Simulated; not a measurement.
# Au6Sn8Li2, r2SCAN: a self-consistent calculation at fixed positions

Program: an electronic-structure code (development build), plane waves with its own PAW datasets. The cell matches entry 7209416 of the Crystallography Open Database, at 1.044 times its volume per atom.

## Input

Lengths are in Å, energies in eV and positions fractional. Keys for the starting density, mixing and convergence are left out.

```yaml
crystal:
  lattice:
    - [4.54825701, 0.0, 0.0]
    - [-2.27412851, 3.93890765, 0.0]
    - [0.0, 0.0, 20.85577378]
  atoms:
    - { symbol: Au, position: [0.3333, 0.6667, 0.34576] }
    - { symbol: Au, position: [0.6666, 0.3333, 0.84576] }
    - { symbol: Sn, position: [0.0, 0.0, 0.02937] }
    - { symbol: Sn, position: [0.0, 0.0, 0.52937] }
    - { symbol: Au, position: [0.0, 0.0, 0.16473] }
    - { symbol: Au, position: [0.0, 0.0, 0.66473] }
    - { symbol: Au, position: [0.3333, 0.6667, 0.48426] }
    - { symbol: Au, position: [0.6666, 0.3333, 0.98426] }
    - { symbol: Sn, position: [0.6667, 0.3333, 0.40817] }
    - { symbol: Sn, position: [0.3334, 0.6667, 0.90817] }
    - { symbol: Sn, position: [0.0, 0.0, 0.29581] }
    - { symbol: Sn, position: [0.0, 0.0, 0.79581] }
    - { symbol: Sn, position: [0.6667, 0.3333, 0.12513] }
    - { symbol: Sn, position: [0.3334, 0.6667, 0.62513] }
    - { symbol: Li, position: [0.3333, 0.6667, 0.211] }
    - { symbol: Li, position: [0.6666, 0.3333, 0.711] }
kpoints:
  mp_grid: { grid: [5, 5, 1], shift: [0.0, 0.0, 0.5] }
magnetization:
  spin_polarized: false
scf:
  occupations: { method: fermi_dirac, width: 0.0956 }
  lower_state_search: "off"
hamiltonian:
  pseudopotentials: { kind: paw }
  xc: r2scan
basis:
  ecutwfc: 500
```

## Result

- Free energy: -127704.4492 eV per cell, -7981.5281 eV per atom (its zero depends on the PAW datasets)
- Energy extrapolated to zero smearing: -127704.3492 eV per cell
- Valence electrons: 232
- k-points at the start of the run: 9
- Spin: not polarised

Electrons near each atom are the smooth valence density's integral over a sphere (radii in Å: Au 1.40, Sn 1.40, Li 1.40). The spheres may overlap, only waves up to 11 Å⁻¹ are summed, and the values aren't ionic charges.

| Atom | Electrons |
|---|---|
| Au 1 | 17.92 |
| Au 2 | 17.92 |
| Sn 3 | 12.20 |
| Sn 4 | 12.20 |
| Au 5 | 18.01 |
| Au 6 | 18.01 |
| Au 7 | 17.92 |
| Au 8 | 17.92 |
| Sn 9 | 12.10 |
| Sn 10 | 12.10 |
| Sn 11 | 12.20 |
| Sn 12 | 12.20 |
| Sn 13 | 12.24 |
| Sn 14 | 12.24 |
| Li 15 | 2.66 |
| Li 16 | 2.66 |

Long-wave Fourier components of the smooth valence density, as the integral over the cell of the density times exp(-iG·r), in electrons:

| h k l | d, Å | Re | Im |
|---|---|---|---|
| 0 0 2 | 10.428 | 13.3 | 9.09 |
| 0 0 4 | 5.214 | -20.7 | 2.71 |
| 0 1 0 | 3.939 | 17.7 | 0.00 |
| 1 0 0 | 3.939 | 17.7 | 0.00 |
| 1 -1 0 | 3.939 | 17.7 | 0.00 |
| 0 1 1 | 3.870 | 4.82 | -35.0 |
| 0 1 -1 | 3.870 | -4.82 | -35.0 |
| 1 0 1 | 3.870 | -4.83 | 34.9 |
| 1 0 -1 | 3.870 | 4.81 | 35.0 |
| 1 -1 1 | 3.870 | 4.83 | -34.9 |
| 1 -1 -1 | 3.870 | -4.81 | -35.0 |
| 0 1 2 | 3.685 | -21.8 | -34.2 |
| 0 1 -2 | 3.685 | -21.8 | 34.2 |
| 1 0 2 | 3.685 | -21.8 | -34.2 |

This state isn't known to be the ground state.
